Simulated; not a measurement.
# Mo, PBE with spin-orbit coupling: a self-consistent calculation at fixed positions

Program: an electronic-structure code (development build), plane waves with its own PAW datasets. The cell matches entry 9012432 of the Crystallography Open Database, at 1.022 times its volume per atom.

## Input

Lengths are in Å, energies in eV and positions fractional. Keys for the starting density, mixing and convergence are left out.

```yaml
crystal:
  lattice:
    - [-1.58215928, 1.58215928, 1.58215928]
    - [1.58215928, -1.58215928, 1.58215928]
    - [1.58215928, 1.58215928, -1.58215928]
  atoms:
    - { symbol: Mo, position: [0.0, 0.0, 0.0], spin: 2, spin_axis: [0.57735, 0.57735, -0.57735] }
kpoints:
  mp_grid: { grid: [8, 8, 8], shift: [0.5, 0.5, 0.5] }
magnetization:
  noncollinear: true
  spin_orbit: true
scf:
  occupations: { method: fermi_dirac }
hamiltonian:
  pseudopotentials: { kind: paw_fr }
  xc: pbe
basis:
  ecutwfc: 420
```

## Result

- Free energy: -4957.2015 eV per cell, -4957.2015 eV per atom (its zero depends on the PAW datasets)
- Energy extrapolated to zero smearing: -4957.1866 eV per cell
- Valence electrons: 14
- k-points at the start of the run: 60
- Spin: spinor wavefunctions, with every site's spin moment under 0.01 μB

Electrons near each atom are the smooth valence density's integral over a sphere (radii in Å: Mo 1.40). The spheres may overlap, only waves up to 11 Å⁻¹ are summed, and the values aren't ionic charges.

| Atom | Electrons |
|---|---|
| Mo 1 | 12.82 |

Long-wave Fourier components of the smooth valence density, as its integral over the cell times exp(-iG·r), in electrons:

| h k l | d, Å | Re | Im |
|---|---|---|---|
| 0 0 1 | 2.237 | 5.22 | 0.00 |
| 0 1 0 | 2.237 | 5.22 | 0.00 |
| 0 1 -1 | 2.237 | 5.22 | 0.00 |
| 1 0 0 | 2.237 | 5.22 | 0.00 |
| 1 0 -1 | 2.237 | 5.22 | 0.00 |
| 1 -1 0 | 2.237 | 5.22 | 0.00 |
| 1 1 -1 | 1.582 | 2.53 | 0.00 |
| 1 -1 1 | 1.582 | 2.53 | 0.00 |
| 1 -1 -1 | 1.582 | 2.53 | 0.00 |
| 0 1 1 | 1.292 | 1.32 | 0.00 |
| 0 1 -2 | 1.292 | 1.32 | 0.00 |
| 0 2 -1 | 1.292 | 1.32 | 0.00 |
| 1 0 1 | 1.292 | 1.32 | 0.00 |
| 1 0 -2 | 1.292 | 1.32 | 0.00 |

This state isn't known to be the ground state.
